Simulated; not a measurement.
# Ir4Sb4S4, a composed functional: a self-consistent calculation at fixed positions

Program: an electronic-structure code (development build), plane waves with its own PAW datasets. The cell is a crystal's, with a point defect. It was generated, and needn't be a real material.

## Input

Lengths are in Å, energies in eV and positions fractional. Keys for the starting density, mixing and convergence are left out.

```yaml
crystal:
  lattice:
    - [5.999651, -0.004526, -0.001489]
    - [-0.004526, 6.006148, 0.002309]
    - [-0.001489, 0.002309, 6.010863]
  atoms:
    - { symbol: Ir, position: [0.9872, 0.265618, 0.987405] }
    - { symbol: Ir, position: [0.008076, 0.724645, 0.49857] }
    - { symbol: Sb, position: [0.509105, 0.256981, 0.498578] }
    - { symbol: Ir, position: [0.495257, 0.726857, 0.999223] }
    - { symbol: Sb, position: [0.374731, 0.64101, 0.379677] }
    - { symbol: Sb, position: [0.623664, 0.364426, 0.885036] }
    - { symbol: Sb, position: [0.126362, 0.632688, 0.874889] }
    - { symbol: Ir, position: [0.872596, 0.369318, 0.380288] }
    - { symbol: S, position: [0.616079, 0.879188, 0.625381] }
    - { symbol: S, position: [0.376232, 0.121033, 0.115477] }
    - { symbol: S, position: [0.874498, 0.876308, 0.136801] }
    - { symbol: S, position: [0.124489, 0.130164, 0.61998] }
kpoints:
  mp_grid: { grid: [3, 3, 3], shift: [0.0, 0.0, 0.5] }
magnetization:
  spin_polarized: false
scf:
  occupations: { method: fermi_dirac, width: 0.0153 }
  lower_state_search: "off"
hamiltonian:
  pseudopotentials: { kind: paw }
  xc: { exchange: slater, correlation: pbe }
basis:
  ecutwfc: 420
```

## Result

- Free energy: -74817.0290 eV per cell, -6234.7524 eV per atom (its zero depends on the PAW datasets)
- Energy extrapolated to zero smearing: -74817.0258 eV per cell
- Valence electrons: 152
- k-points at the start of the run: 14
- Spin: not polarised

Electrons near each atom are the smooth valence density's integral over a sphere (radii in Å: Ir 1.40, Sb 1.40, S 1.32). The spheres may overlap, only waves up to 11 Å⁻¹ are summed, and the values aren't ionic charges.

| Atom | Electrons |
|---|---|
| Ir 1 | 16.28 |
| Ir 2 | 16.35 |
| Sb 3 | 13.71 |
| Ir 4 | 16.36 |
| Sb 5 | 13.60 |
| Sb 6 | 13.69 |
| Sb 7 | 13.59 |
| Ir 8 | 16.16 |
| S 9 | 5.34 |
| S 10 | 5.31 |
| S 11 | 5.25 |
| S 12 | 5.26 |

Long-wave Fourier components of the smooth valence density, as its integral over the cell times exp(-iG·r), in electrons:

| h k l | d, Å | Re | Im |
|---|---|---|---|
| 0 0 1 | 6.011 | 0.39 | -0.49 |
| 0 1 0 | 6.006 | -28.0 | 0.54 |
| 1 0 0 | 6.000 | 2.81 | 1.96 |
| 0 1 1 | 4.250 | 0.56 | -1.04 |
| 1 -1 0 | 4.248 | -22.2 | 1.65 |
| 1 0 -1 | 4.247 | -4.91 | -0.28 |
| 0 1 -1 | 4.247 | -0.42 | -1.91 |
| 1 0 1 | 4.245 | -1.70 | 0.00 |
| 1 1 0 | 4.242 | 17.4 | -3.82 |
| 1 -1 -1 | 3.470 | -4.92 | 23.1 |
| 1 -1 1 | 3.468 | 11.4 | 24.0 |
| 1 1 1 | 3.466 | -7.98 | -23.0 |
| 1 1 -1 | 3.465 | 12.3 | -22.1 |
| 0 0 2 | 3.005 | 41.0 | 28.3 |

This state isn't known to be the ground state.
